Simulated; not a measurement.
# F13K2Ag2Cs4, PBEsol: a self-consistent calculation at fixed positions

Program: an electronic-structure code (development build), plane waves with its own PAW datasets. The cell is a crystal's, with a point defect. It was generated, and needn't be a real material.

## Input

Lengths are in Å, energies in eV and positions fractional. Keys for the starting density, mixing and convergence are left out.

```yaml
crystal:
  lattice:
    - [-9.29677, 4.646402, 4.647907]
    - [4.651255, 0.001972, 4.651674]
    - [4.650927, 4.649187, 0.0023]
  atoms:
    - { symbol: F, position: [0.384883, 0.62056, 0.614182] }
    - { symbol: F, position: [0.881785, 0.106395, 0.113142] }
    - { symbol: F, position: [0.111422, 0.889909, 0.346804] }
    - { symbol: F, position: [0.617451, 0.404079, 0.83869] }
    - { symbol: F, position: [0.114739, 0.885133, 0.879179] }
    - { symbol: F, position: [0.61794, 0.404305, 0.367666] }
    - { symbol: F, position: [0.386739, 0.617598, 0.151694] }
    - { symbol: F, position: [0.886423, 0.111102, 0.647721] }
    - { symbol: F, position: [0.112783, 0.336463, 0.886877] }
    - { symbol: F, position: [0.61901, 0.85446, 0.378614] }
    - { symbol: F, position: [0.385941, 0.148821, 0.619329] }
    - { symbol: F, position: [0.880024, 0.650135, 0.116608] }
    - { symbol: K, position: [0.245411, 0.752071, 0.749997] }
    - { symbol: K, position: [0.750623, 0.250508, 0.249752] }
    - { symbol: Ag, position: [0.996297, 0.991956, 0.006027] }
    - { symbol: Ag, position: [0.50215, 0.498943, 0.497791] }
    - { symbol: Cs, position: [0.118062, 0.364821, 0.392042] }
    - { symbol: Cs, position: [0.626547, 0.869563, 0.882832] }
    - { symbol: Cs, position: [0.376406, 0.126289, 0.11695] }
    - { symbol: Cs, position: [0.868407, 0.628413, 0.620094] }
    - { symbol: F, position: [0.367529, 0.635842, 0.297702] }
kpoints:
  mp_grid: { grid: [2, 3, 3], shift: [0.0, 0.5, 0.5] }
magnetization:
  spin_polarized: false
scf:
  occupations: { method: fermi_dirac }
  lower_state_search: "off"
hamiltonian:
  pseudopotentials: { kind: paw }
  xc: pbesol
basis:
  ecutwfc: 420
```

## Result

- Free energy: -50822.9575 eV per cell, -2420.1408 eV per atom (its zero depends on the PAW datasets)
- Energy extrapolated to zero smearing: -50822.7149 eV per cell
- Valence electrons: 183
- k-points at the start of the run: 10
- Spin: not polarised

Electrons near each atom are the smooth valence density's integral over a sphere (radii in Å: F 0.96, K 1.40, Ag 1.40, Cs 1.40). The spheres may overlap, only waves up to 11 Å⁻¹ are summed, and the values aren't ionic charges.

| Atom | Electrons |
|---|---|
| F 1 | 6.67 |
| F 2 | 6.64 |
| F 3 | 6.64 |
| F 4 | 6.65 |
| F 5 | 6.63 |
| F 6 | 6.65 |
| F 7 | 7.65 |
| F 8 | 6.63 |
| F 9 | 6.63 |
| F 10 | 6.63 |
| F 11 | 6.64 |
| F 12 | 6.63 |
| K 13 | 7.93 |
| K 14 | 7.94 |
| Ag 15 | 17.99 |
| Ag 16 | 18.53 |
| Cs 17 | 6.68 |
| Cs 18 | 6.68 |
| Cs 19 | 6.69 |
| Cs 20 | 6.68 |
| F 21 | 7.75 |

Long-wave Fourier components of the smooth valence density, as its integral over the cell times exp(-iG·r), in electrons:

| h k l | d, Å | Re | Im |
|---|---|---|---|
| 1 0 0 | 10.734 | -4.00 | -2.75 |
| 1 -1 -1 | 5.610 | -5.74 | -2.68 |
| 0 1 0 | 5.608 | -3.39 | 6.58 |
| 0 0 1 | 5.606 | -2.10 | -6.58 |
| 0 1 1 | 5.371 | 33.2 | 2.88 |
| 1 -1 0 | 5.368 | 29.8 | 5.02 |
| 1 0 -1 | 5.368 | 30.1 | -2.10 |
| 2 0 0 | 5.367 | 26.9 | 5.82 |
| 1 1 0 | 4.650 | 54.9 | -1.90 |
| 2 -1 -1 | 4.650 | 50.8 | 5.51 |
| 1 0 1 | 4.648 | 46.8 | 5.79 |
| 1 1 1 | 4.268 | -1.83 | -4.99 |
| 2 0 -1 | 4.266 | -5.80 | -0.61 |
| 2 -1 0 | 4.265 | 4.64 | -1.26 |

This state isn't known to be the ground state.
